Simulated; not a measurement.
# PdCoF6, PBE: a self-consistent calculation at fixed positions

Program: an electronic-structure code (development build), plane waves with its own PAW datasets. The cell is a known structure type with other elements put in, then strained and with its atoms displaced. It was generated, and needn't be a real material.

## Input

Lengths are in Å, energies in eV and positions fractional. Keys for the starting density, mixing and convergence are left out.

```yaml
crystal:
  lattice:
    - [4.906668, 0.082063, 0.004835]
    - [-2.382266, 4.209894, -0.046317]
    - [-0.042928, -2.880616, 4.563476]
  atoms:
    - { symbol: Pd, position: [0.946173, 0.992525, 0.98212] }
    - { symbol: Co, position: [0.526144, 0.987846, 0.482391] }
    - { symbol: F, position: [0.228175, 0.866056, 0.748676] }
    - { symbol: F, position: [0.887613, 0.135162, 0.745883] }
    - { symbol: F, position: [0.701452, 0.529472, 0.771539] }
    - { symbol: F, position: [0.844906, 0.162086, 0.305977] }
    - { symbol: F, position: [0.083193, 0.866858, 0.273176] }
    - { symbol: F, position: [0.346315, 0.454721, 0.25228] }
kpoints:
  mp_grid: { grid: [5, 5, 4], shift: [0.0, 0.0, 0.5] }
magnetization:
  spin_polarized: false
scf:
  occupations: { method: fermi_dirac }
  lower_state_search: "off"
hamiltonian:
  pseudopotentials: { kind: paw }
  xc: pbe
basis:
  ecutwfc: 420
```

## Result

- Free energy: -16939.5298 eV per cell, -2117.4412 eV per atom (its zero depends on the PAW datasets)
- Energy extrapolated to zero smearing: -16939.4467 eV per cell
- Valence electrons: 77
- k-points at the start of the run: 50
- Spin: not polarised

Electrons near each atom are the smooth valence density's integral over a sphere (radii in Å: Pd 1.40, Co 1.39, F 0.96). The spheres may overlap, only waves up to 11 Å⁻¹ are summed, and the values aren't ionic charges.

| Atom | Electrons |
|---|---|
| Pd 1 | 19.23 |
| Co 2 | 16.91 |
| F 3 | 6.67 |
| F 4 | 6.81 |
| F 5 | 6.94 |
| F 6 | 6.84 |
| F 7 | 6.64 |
| F 8 | 6.73 |

Long-wave Fourier components of the smooth valence density, as its integral over the cell times exp(-iG·r), in electrons:

| h k l | d, Å | Re | Im |
|---|---|---|---|
| 0 0 1 | 4.534 | -2.67 | 0.37 |
| 1 0 0 | 4.099 | 8.01 | 7.41 |
| 0 1 -1 | 4.079 | 0.28 | -0.02 |
| 1 -1 0 | 3.988 | 1.96 | 6.57 |
| 1 0 -1 | 3.655 | 30.0 | 0.08 |
| 1 -1 1 | 3.585 | 32.6 | -3.15 |
| 0 1 0 | 3.570 | 29.4 | 0.44 |
| 0 1 -2 | 2.682 | 18.1 | -4.35 |
| 1 0 1 | 2.659 | 13.2 | 2.39 |
| 1 -1 -1 | 2.624 | 15.9 | 0.04 |
| 1 1 -1 | 2.489 | 3.90 | 0.81 |
| 2 -1 0 | 2.452 | 8.28 | 2.32 |
| 1 -2 1 | 2.418 | 9.62 | 2.14 |
| 1 0 -2 | 2.309 | -4.08 | 3.31 |

This state isn't known to be the ground state.
